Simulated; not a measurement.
# Y4Te4, r2SCAN: a self-consistent calculation at fixed positions

Program: an electronic-structure code (development build), plane waves with its own PAW datasets. The cell is strained, with displaced atoms. It was generated, and needn't be a real material.

## Input

Lengths are in Å, energies in eV and positions fractional. Keys for the starting density, mixing and convergence are left out.

```yaml
crystal:
  lattice:
    - [-3.029383, 2.875835, 5.904137]
    - [2.969747, -3.015761, 5.944283]
    - [2.96083, 2.907063, -0.04989]
  atoms:
    - { symbol: "Y", position: [0.989169, 0.990811, 0.998666] }
    - { symbol: "Y", position: [0.004503, 0.491588, 0.491239] }
    - { symbol: "Y", position: [0.496324, 0.01416, 0.49912] }
    - { symbol: "Y", position: [0.499991, 0.507732, 0.978543] }
    - { symbol: Te, position: [0.264326, 0.265074, 0.004123] }
    - { symbol: Te, position: [0.239304, 0.750839, 0.507528] }
    - { symbol: Te, position: [0.743896, 0.24816, 0.509084] }
    - { symbol: Te, position: [0.743804, 0.751623, 0.001145] }
kpoints:
  mp_grid: { grid: [3, 3, 4], shift: [0.0, 0.0, 0.0] }
magnetization:
  spin_polarized: false
scf:
  occupations: { method: fermi_dirac }
  lower_state_search: "off"
hamiltonian:
  pseudopotentials: { kind: paw }
  xc: r2scan
basis:
  ecutwfc: 500
```

## Result

- Free energy: -43429.2004 eV per cell, -5428.6500 eV per atom (its zero depends on the PAW datasets)
- Energy extrapolated to zero smearing: -43429.1247 eV per cell
- Valence electrons: 108
- k-points at the start of the run: 19
- Spin: not polarised

Electrons near each atom are the smooth valence density's integral over a sphere (radii in Å: Y 1.40, Te 1.40). The spheres may overlap, only waves up to 11 Å⁻¹ are summed, and the values aren't ionic charges.

| Atom | Electrons |
|---|---|
| Y 1 | 8.99 |
| Y 2 | 8.99 |
| Y 3 | 9.01 |
| Y 4 | 9.04 |
| Te 5 | 14.46 |
| Te 6 | 14.44 |
| Te 7 | 14.45 |
| Te 8 | 14.44 |

Long-wave Fourier components of the smooth valence density, as its integral over the cell times exp(-iG·r), in electrons:

| h k l | d, Å | Re | Im |
|---|---|---|---|
| 0 1 0 | 6.888 | -0.99 | -0.27 |
| 1 0 0 | 6.824 | -1.45 | 0.23 |
| 1 1 0 | 5.923 | 0.14 | 4.71 |
| 1 -1 0 | 4.203 | 0.09 | -0.34 |
| 0 0 1 | 4.148 | -0.02 | 1.45 |
| 1 0 -1 | 3.591 | -1.35 | 1.89 |
| 1 2 0 | 3.588 | 3.22 | 2.88 |
| 2 1 0 | 3.560 | 3.99 | 0.95 |
| 0 1 1 | 3.555 | -1.21 | 1.17 |
| 0 1 -1 | 3.552 | -0.89 | 2.07 |
| 1 0 1 | 3.500 | -1.96 | -0.29 |
| 0 2 0 | 3.444 | -18.0 | 1.76 |
| 1 1 -1 | 3.437 | -17.8 | -2.02 |
| 2 0 0 | 3.412 | -17.6 | -0.40 |

This state isn't known to be the ground state.
